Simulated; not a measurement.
# CdCl2, PBE: a self-consistent calculation at fixed positions

Program: an electronic-structure code (development build), plane waves with its own PAW datasets. The cell is a slab in vacuum. It was generated, and needn't be a real material.

## Input

Lengths are in Å, energies in eV and positions fractional. Keys for the starting density, mixing and convergence are left out.

```yaml
crystal:
  lattice:
    - [6.699389, 0.0, 0.0]
    - [2.229353, 5.723133, 0.0]
    - [0.0, 0.0, 13.474937]
  atoms:
    - { symbol: Cd, position: [0.7377, 0.001055, 0.104693] }
    - { symbol: Cl, position: [0.528957, 0.766313, 0.070053] }
    - { symbol: Cl, position: [0.965204, 0.236215, 0.062359] }
kpoints:
  mp_grid: { grid: [3, 3, 1], shift: [0.5, 0.0, 0.0] }
magnetization:
  spin_polarized: false
scf:
  occupations: { method: fermi_dirac }
  lower_state_search: "off"
hamiltonian:
  pseudopotentials: { kind: paw }
  xc: pbe
basis:
  ecutwfc: 420
```

## Result

- Free energy: -10415.1791 eV per cell, -3471.7264 eV per atom (its zero depends on the PAW datasets)
- Energy extrapolated to zero smearing: -10415.1791 eV per cell
- Valence electrons: 34
- k-points at the start of the run: 5
- Spin: not polarised

Electrons near each atom are the smooth valence density's integral over a sphere (radii in Å: Cd 1.40, Cl 1.28). The spheres may overlap, only waves up to 11 Å⁻¹ are summed, and the values aren't ionic charges.

| Atom | Electrons |
|---|---|
| Cd 1 | 18.53 |
| Cl 2 | 6.13 |
| Cl 3 | 6.10 |

Long-wave Fourier components of the smooth valence density, as its integral over the cell times exp(-iG·r), in electrons:

| h k l | d, Å | Re | Im |
|---|---|---|---|
| 0 0 1 | 13.475 | 27.9 | -17.3 |
| 0 0 2 | 6.737 | 12.9 | -26.6 |
| 1 0 0 | 6.242 | -1.38 | 20.1 |
| 0 1 0 | 5.723 | 18.5 | -0.13 |
| 1 0 1 | 5.664 | 10.5 | 16.9 |
| 1 0 -1 | 5.664 | -12.4 | 14.8 |
| 1 1 0 | 5.280 | -1.08 | 5.79 |
| 0 1 1 | 5.268 | 14.7 | -11.0 |
| 0 1 -1 | 5.268 | 14.3 | 10.6 |
| 1 1 1 | 4.916 | 4.98 | 4.15 |
| 1 1 -1 | 4.916 | -6.57 | 2.65 |
| 1 0 2 | 4.579 | 17.4 | 7.19 |
| 1 0 -2 | 4.579 | -17.3 | 4.04 |
| 0 0 3 | 4.492 | -3.16 | -24.8 |

This state isn't known to be the ground state.
